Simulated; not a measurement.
# Yb2Ba3TeO5, PBE: a self-consistent calculation at fixed positions

Program: an electronic-structure code (development build), plane waves with its own PAW datasets. The cell is disordered. It was generated, and needn't be a real material.

## Input

Lengths are in Å, energies in eV and positions fractional. Keys for the starting density, mixing and convergence are left out.

```yaml
crystal:
  lattice:
    - [5.801006, 0.687177, 0.359557]
    - [-1.740316, 5.998593, -0.034039]
    - [-0.070064, -0.396536, 6.381906]
  atoms:
    - { symbol: Yb, position: [0.975462, 0.883429, 0.17212] }
    - { symbol: Yb, position: [0.24778, 0.588591, 0.882117] }
    - { symbol: Ba, position: [0.571439, 0.890517, 0.546256] }
    - { symbol: Ba, position: [0.713756, 0.376638, 0.82487] }
    - { symbol: Ba, position: [0.119969, 0.369995, 0.405889] }
    - { symbol: Te, position: [0.611525, 0.290994, 0.285531] }
    - { symbol: O, position: [0.580045, 0.711671, 0.103401] }
    - { symbol: O, position: [0.318698, 0.725826, 0.239315] }
    - { symbol: O, position: [0.053844, 0.226193, 0.99325] }
    - { symbol: O, position: [0.588138, 0.000797, 0.05041] }
    - { symbol: O, position: [0.278478, 0.20302, 0.736179] }
kpoints:
  mp_grid: { grid: [3, 3, 3], shift: [0.0, 0.0, 0.0] }
magnetization:
  spin_polarized: false
scf:
  occupations: { method: fermi_dirac }
  lower_state_search: "off"
hamiltonian:
  pseudopotentials: { kind: paw }
  xc: pbe
basis:
  ecutwfc: 420
```

## Result

- Free energy: -55252.5233 eV per cell, -5022.9567 eV per atom (its zero depends on the PAW datasets)
- Energy extrapolated to zero smearing: -55252.3600 eV per cell
- Valence electrons: 124
- k-points at the start of the run: 14
- Spin: not polarised

Electrons near each atom are the smooth valence density's integral over a sphere (radii in Å: Yb 1.40, Ba 1.40, Te 1.40, O 0.95). The spheres may overlap, only waves up to 11 Å⁻¹ are summed, and the values aren't ionic charges.

| Atom | Electrons |
|---|---|
| Yb 1 | 22.05 |
| Yb 2 | 22.14 |
| Ba 3 | 7.45 |
| Ba 4 | 7.51 |
| Ba 5 | 7.55 |
| Te 6 | 14.29 |
| O 7 | 5.48 |
| O 8 | 5.57 |
| O 9 | 5.49 |
| O 10 | 5.46 |
| O 11 | 5.45 |

Long-wave Fourier components of the smooth valence density, as its integral over the cell times exp(-iG·r), in electrons:

| h k l | d, Å | Re | Im |
|---|---|---|---|
| 0 0 1 | 6.379 | 28.4 | -18.4 |
| 0 1 0 | 6.152 | -4.52 | 6.09 |
| 1 0 0 | 5.770 | 0.35 | -11.0 |
| 1 -1 0 | 4.595 | -3.23 | 12.7 |
| 0 1 -1 | 4.557 | -9.88 | 34.1 |
| 1 0 1 | 4.353 | 27.9 | -15.3 |
| 0 1 1 | 4.310 | 4.02 | -5.44 |
| 1 0 -1 | 4.210 | -9.27 | -1.15 |
| 1 1 0 | 3.906 | 18.3 | 23.7 |
| 1 -1 1 | 3.856 | -14.0 | -1.48 |
| 1 -1 -1 | 3.613 | 17.9 | 19.4 |
| 1 1 -1 | 3.350 | 6.61 | 25.2 |
| 1 1 1 | 3.312 | 20.7 | -4.80 |
| 0 0 2 | 3.189 | -14.0 | 3.66 |

This state isn't known to be the ground state.
